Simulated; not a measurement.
# Zr2Ni, PBE: a self-consistent calculation at fixed positions

Program: an electronic-structure code (development build), plane waves with its own PAW datasets. The cell is a known structure type with other elements put in, at an estimated volume. It was generated, and needn't be a real material.

## Input

Lengths are in Å, energies in eV and positions fractional. Keys for the starting density, mixing and convergence are left out.

```yaml
crystal:
  lattice:
    - [0.0, 3.222452, 0.0]
    - [3.222452, 0.0, 0.0]
    - [1.611226, 1.611226, -5.304101]
  atoms:
    - { symbol: Zr, position: [0.3446, 0.3446, 0.3108] }
    - { symbol: Zr, position: [0.6554, 0.6554, 0.6892] }
    - { symbol: Ni, position: [0.0, 0.0, 0.0] }
kpoints:
  mp_grid: { grid: [6, 6, 4], shift: [0.5, 0.5, 0.0] }
magnetization:
  spin_polarized: false
scf:
  occupations: { method: fermi_dirac }
  lower_state_search: "off"
hamiltonian:
  pseudopotentials: { kind: paw }
  xc: pbe
basis:
  ecutwfc: 420
```

## Result

- Free energy: -14208.2302 eV per cell, -4736.0767 eV per atom (its zero depends on the PAW datasets)
- Energy extrapolated to zero smearing: -14208.1892 eV per cell
- Valence electrons: 42
- k-points at the start of the run: 45
- Spin: not polarised

Electrons near each atom are the smooth valence density's integral over a sphere (radii in Å: Zr 1.40, Ni 1.38). The spheres may overlap, only waves up to 11 Å⁻¹ are summed, and the values aren't ionic charges.

| Atom | Electrons |
|---|---|
| Zr 1 | 10.13 |
| Zr 2 | 10.13 |
| Ni 3 | 17.62 |

Long-wave Fourier components of the smooth valence density, as the integral over the cell of the density times exp(-iG·r), in electrons:

| h k l | d, Å | Re | Im |
|---|---|---|---|
| 0 0 1 | 5.304 | 9.33 | 0.00 |
| 0 1 0 | 3.083 | 6.99 | 0.00 |
| 0 1 1 | 3.083 | 6.99 | 0.00 |
| 1 0 0 | 3.083 | 6.99 | 0.00 |
| 1 0 1 | 3.083 | 6.99 | 0.00 |
| 0 0 2 | 2.652 | 5.51 | 0.00 |
| 0 1 2 | 2.382 | 20.3 | 0.00 |
| 0 1 -1 | 2.382 | 20.3 | 0.00 |
| 1 0 2 | 2.382 | 20.3 | 0.00 |
| 1 0 -1 | 2.382 | 20.3 | 0.00 |
| 1 1 1 | 2.279 | 19.5 | 0.00 |
| 1 -1 0 | 2.279 | 19.5 | 0.00 |
| 1 1 0 | 2.094 | 8.29 | 0.00 |
| 1 1 2 | 2.094 | 8.29 | 0.00 |

This state isn't known to be the ground state. Spin polarisation was switched off, and a magnetic state may lie much lower.
